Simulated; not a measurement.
# H4O4Pb4Br4, r2SCAN: a self-consistent calculation at fixed positions

Program: an electronic-structure code (development build), plane waves with its own PAW datasets. The cell matches entry 1521754 of the Crystallography Open Database, at 1.021 times its volume per atom.

## Input

Lengths are in Å, energies in eV and positions fractional. Keys for the starting density, mixing and convergence are left out.

```yaml
crystal:
  lattice:
    - [7.440894, 0.0, 0.0]
    - [0.0, 4.115875, 0.0]
    - [0.0, 0.0, 10.08923]
  atoms:
    - { symbol: H, position: [0.2985, 0.25, 0.3863] }
    - { symbol: H, position: [0.2015, 0.75, 0.8863] }
    - { symbol: H, position: [0.7985, 0.25, 0.1137] }
    - { symbol: H, position: [0.7015, 0.75, 0.6137] }
    - { symbol: O, position: [0.379, 0.25, 0.4617] }
    - { symbol: O, position: [0.121, 0.75, 0.9617] }
    - { symbol: O, position: [0.879, 0.25, 0.0383] }
    - { symbol: O, position: [0.621, 0.75, 0.5383] }
    - { symbol: Pb, position: [0.1941, 0.25, 0.0832] }
    - { symbol: Pb, position: [0.3059, 0.75, 0.5832] }
    - { symbol: Pb, position: [0.6941, 0.25, 0.4168] }
    - { symbol: Pb, position: [0.8059, 0.75, 0.9168] }
    - { symbol: Br, position: [0.0536, 0.75, 0.32] }
    - { symbol: Br, position: [0.4464, 0.25, 0.82] }
    - { symbol: Br, position: [0.5536, 0.75, 0.18] }
    - { symbol: Br, position: [0.9464, 0.25, 0.68] }
kpoints:
  mp_grid: { grid: [3, 5, 2], shift: [0.0, 0.5, 0.0] }
magnetization:
  spin_polarized: false
scf:
  occupations: { method: gaussian, width: 0.036 }
  lower_state_search: "off"
hamiltonian:
  pseudopotentials: { kind: paw }
  xc: r2scan
basis:
  ecutwfc: 500
```

## Result

- Free energy: -61201.4236 eV per cell, -3825.0890 eV per atom (its zero depends on the PAW datasets)
- Energy extrapolated to zero smearing: -61201.4236 eV per cell
- Valence electrons: 112
- k-points at the start of the run: 12
- Spin: not polarised

Electrons near each atom are the smooth valence density's integral over a sphere (radii in Å: H 0.66, O 0.95, Pb 1.40, Br 1.40). The spheres may overlap, only waves up to 11 Å⁻¹ are summed, and the values aren't ionic charges.

| Atom | Electrons |
|---|---|
| H 1 | 1.05 |
| H 2 | 1.05 |
| H 3 | 1.05 |
| H 4 | 1.05 |
| O 5 | 5.84 |
| O 6 | 5.84 |
| O 7 | 5.84 |
| O 8 | 5.84 |
| Pb 9 | 11.79 |
| Pb 10 | 11.79 |
| Pb 11 | 11.79 |
| Pb 12 | 11.79 |
| Br 13 | 6.08 |
| Br 14 | 6.08 |
| Br 15 | 6.08 |
| Br 16 | 6.08 |

Long-wave Fourier components of the smooth valence density, as its integral over the cell times exp(-iG·r), in electrons:

| h k l | d, Å | Re | Im |
|---|---|---|---|
| 1 0 1 | 5.988 | 21.1 | 0.00 |
| 1 0 -1 | 5.988 | 21.1 | 0.00 |
| 0 0 2 | 5.045 | 28.1 | 0.00 |
| 1 0 2 | 4.176 | -17.7 | 0.00 |
| 1 0 -2 | 4.176 | 17.7 | 0.00 |
| 0 1 1 | 3.811 | -9.77 | 0.00 |
| 0 1 -1 | 3.811 | 9.77 | 0.00 |
| 2 0 0 | 3.720 | -15.9 | 0.00 |
| 2 0 1 | 3.491 | -13.7 | 0.00 |
| 2 0 -1 | 3.491 | 13.7 | 0.00 |
| 1 1 1 | 3.392 | -14.5 | 0.00 |
| 1 1 -1 | 3.392 | -14.5 | 0.00 |
| 1 -1 1 | 3.392 | 14.5 | 0.00 |
| 1 -1 -1 | 3.392 | 14.5 | 0.00 |

This state isn't known to be the ground state.
